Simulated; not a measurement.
# H4Al8Se2, r2SCAN: a self-consistent calculation at fixed positions

Program: an electronic-structure code (development build), plane waves with its own PAW datasets. The cell is a known structure type with other elements put in, then strained and with its atoms displaced. It was generated, and needn't be a real material.

## Input

Lengths are in Å, energies in eV and positions fractional. Keys for the starting density, mixing and convergence are left out.

```yaml
crystal:
  lattice:
    - [4.511321, 2.654967, 0.158037]
    - [4.615365, -2.823012, 0.100875]
    - [-1.266006, -2.814815, -9.158458]
  atoms:
    - { symbol: H, position: [0.343473, 0.800901, 0.855587] }
    - { symbol: H, position: [0.816435, 0.518509, 0.643764] }
    - { symbol: H, position: [0.659834, 0.208734, 0.148768] }
    - { symbol: H, position: [0.141263, 0.482964, 0.355184] }
    - { symbol: Al, position: [0.597534, 0.920642, 0.822677] }
    - { symbol: Al, position: [0.742984, 0.237523, 0.675914] }
    - { symbol: Al, position: [0.395037, 0.096903, 0.176739] }
    - { symbol: Al, position: [0.228517, 0.770629, 0.325084] }
    - { symbol: Se, position: [0.821748, 0.921209, 0.748347] }
    - { symbol: Se, position: [0.183023, 0.068755, 0.252363] }
    - { symbol: Al, position: [0.164102, 0.760877, 0.876368] }
    - { symbol: Al, position: [0.857906, 0.733665, 0.621682] }
    - { symbol: Al, position: [0.831661, 0.246963, 0.120983] }
    - { symbol: Al, position: [0.116681, 0.294034, 0.374711] }
kpoints:
  mp_grid: { grid: [4, 4, 2], shift: [0.0, 0.5, 0.5] }
magnetization:
  spin_polarized: false
scf:
  occupations: { method: methfessel_paxton, width: 0.03 }
  lower_state_search: "off"
hamiltonian:
  pseudopotentials: { kind: paw }
  xc: r2scan
basis:
  ecutwfc: 500
```

## Result

- Free energy: -15250.7901 eV per cell, -1089.3421 eV per atom (its zero depends on the PAW datasets)
- Energy extrapolated to zero smearing: -15250.7899 eV per cell
- Valence electrons: 60
- k-points at the start of the run: 16
- Spin: not polarised

Electrons near each atom are the smooth valence density's integral over a sphere (radii in Å: H 0.66, Al 1.40, Se 1.40). The spheres may overlap, only waves up to 11 Å⁻¹ are summed, and the values aren't ionic charges.

| Atom | Electrons |
|---|---|
| H 1 | 0.93 |
| H 2 | 0.85 |
| H 3 | 0.94 |
| H 4 | 0.93 |
| Al 5 | 5.64 |
| Al 6 | 4.42 |
| Al 7 | 5.48 |
| Al 8 | 4.54 |
| Se 9 | 17.37 |
| Se 10 | 17.26 |
| Al 11 | 5.14 |
| Al 12 | 5.38 |
| Al 13 | 4.74 |
| Al 14 | 4.55 |

Long-wave Fourier components of the smooth valence density, as its integral over the cell times exp(-iG·r), in electrons:

| h k l | d, Å | Re | Im |
|---|---|---|---|
| 0 0 1 | 9.087 | -0.43 | -0.02 |
| 0 1 0 | 4.689 | 25.2 | 0.62 |
| 1 0 -1 | 4.571 | 25.2 | 0.03 |
| 0 0 2 | 4.544 | -30.6 | 0.13 |
| 0 1 1 | 4.528 | -13.7 | -0.18 |
| 1 1 0 | 4.495 | -0.51 | 0.11 |
| 1 0 0 | 4.345 | 12.3 | 0.11 |
| 1 1 -1 | 4.335 | 28.7 | 0.30 |
| 0 1 -1 | 3.880 | 16.8 | -0.01 |
| 1 0 -2 | 3.864 | -16.9 | -0.31 |
| 1 1 1 | 3.780 | -22.8 | -0.28 |
| 0 1 2 | 3.620 | -25.6 | -0.44 |
| 1 1 -2 | 3.511 | 0.03 | 0.06 |
| 1 0 1 | 3.486 | -25.5 | -0.14 |

This state isn't known to be the ground state.
